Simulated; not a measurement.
# Mn2F4, r2SCAN with spin-orbit coupling: a self-consistent calculation at fixed positions

Program: an electronic-structure code (development build), plane waves with its own PAW datasets. The cell matches entry 9007535 of the Crystallography Open Database, at 1.042 times its volume per atom.

## Input

Lengths are in Å, energies in eV and positions fractional. Keys for the starting density, mixing and convergence are left out.

```yaml
crystal:
  lattice:
    - [4.940234, 0.0, 0.0]
    - [0.0, 4.940234, 0.0]
    - [0.0, 0.0, 3.355828]
  atoms:
    - { symbol: Mn, position: [0.0, 0.0, 0.0], spin: 4.5, spin_axis: [0.0, 0.0, 1.0] }
    - { symbol: Mn, position: [0.5, 0.5, 0.5], spin: -4.5, spin_axis: [0.0, 0.0, 1.0] }
    - { symbol: F, position: [0.3053, 0.3053, 0.0] }
    - { symbol: F, position: [0.1947, 0.8053, 0.5] }
    - { symbol: F, position: [0.6947, 0.6947, 0.0] }
    - { symbol: F, position: [0.8053, 0.1947, 0.5] }
kpoints:
  mp_grid: { grid: [4, 4, 5], shift: [0.0, 0.0, 0.0] }
magnetization:
  noncollinear: true
  spin_orbit: true
scf:
  occupations: { method: gaussian, width: 0.0104 }
hamiltonian:
  pseudopotentials: { kind: paw_fr }
  xc: r2scan
basis:
  ecutwfc: 500
```

## Result

- Free energy: -11050.3126 eV per cell, -1841.7188 eV per atom (its zero depends on the PAW datasets)
- Energy extrapolated to zero smearing: -11050.3126 eV per cell
- Valence electrons: 58
- k-points at the start of the run: 18
- Spin: spinor wavefunctions
- Total spin moment of the cell: about (0.0, 0.0, 0.0) μB

Electrons near each atom are the smooth valence density's integral over a sphere (radii in Å: Mn 1.40, F 0.96). The spheres may overlap, only waves up to 11 Å⁻¹ are summed, and the values aren't ionic charges. The spin moments are the program's own, under a smooth weight round each atom that overlaps its neighbours', so an atom can show some of a neighbour's spin and they needn't add up to the total.

| Atom | Electrons | Spin moment (x, y, z), μB |
|---|---|---|
| Mn 1 | 13.95 | 0.00, 0.00, 4.34 |
| Mn 2 | 13.95 | 0.00, 0.00, -4.34 |
| F 3 | 6.75 | 0.00, 0.00, -0.11 |
| F 4 | 6.75 | 0.00, 0.00, 0.11 |
| F 5 | 6.75 | 0.00, 0.00, -0.11 |
| F 6 | 6.75 | 0.00, 0.00, 0.11 |

Long-wave Fourier components of the smooth valence density, as its integral over the cell times exp(-iG·r), in electrons:

| h k l | d, Å | Re | Im |
|---|---|---|---|
| 1 1 0 | 3.493 | 24.9 | 0.00 |
| 1 -1 0 | 3.493 | 24.9 | 0.00 |
| 0 1 1 | 2.776 | 12.5 | 0.00 |
| 0 1 -1 | 2.776 | 12.5 | 0.00 |
| 1 0 1 | 2.776 | 12.5 | 0.00 |
| 1 0 -1 | 2.776 | 12.5 | 0.00 |
| 0 2 0 | 2.470 | 3.38 | 0.00 |
| 2 0 0 | 2.470 | 3.38 | 0.00 |
| 1 1 1 | 2.420 | -17.0 | 0.00 |
| 1 1 -1 | 2.420 | -17.0 | 0.00 |
| 1 -1 1 | 2.420 | 17.0 | 0.00 |
| 1 -1 -1 | 2.420 | 17.0 | 0.00 |
| 1 2 0 | 2.209 | 10.7 | 0.00 |
| 1 -2 0 | 2.209 | -10.7 | 0.00 |

This state isn't known to be the ground state.
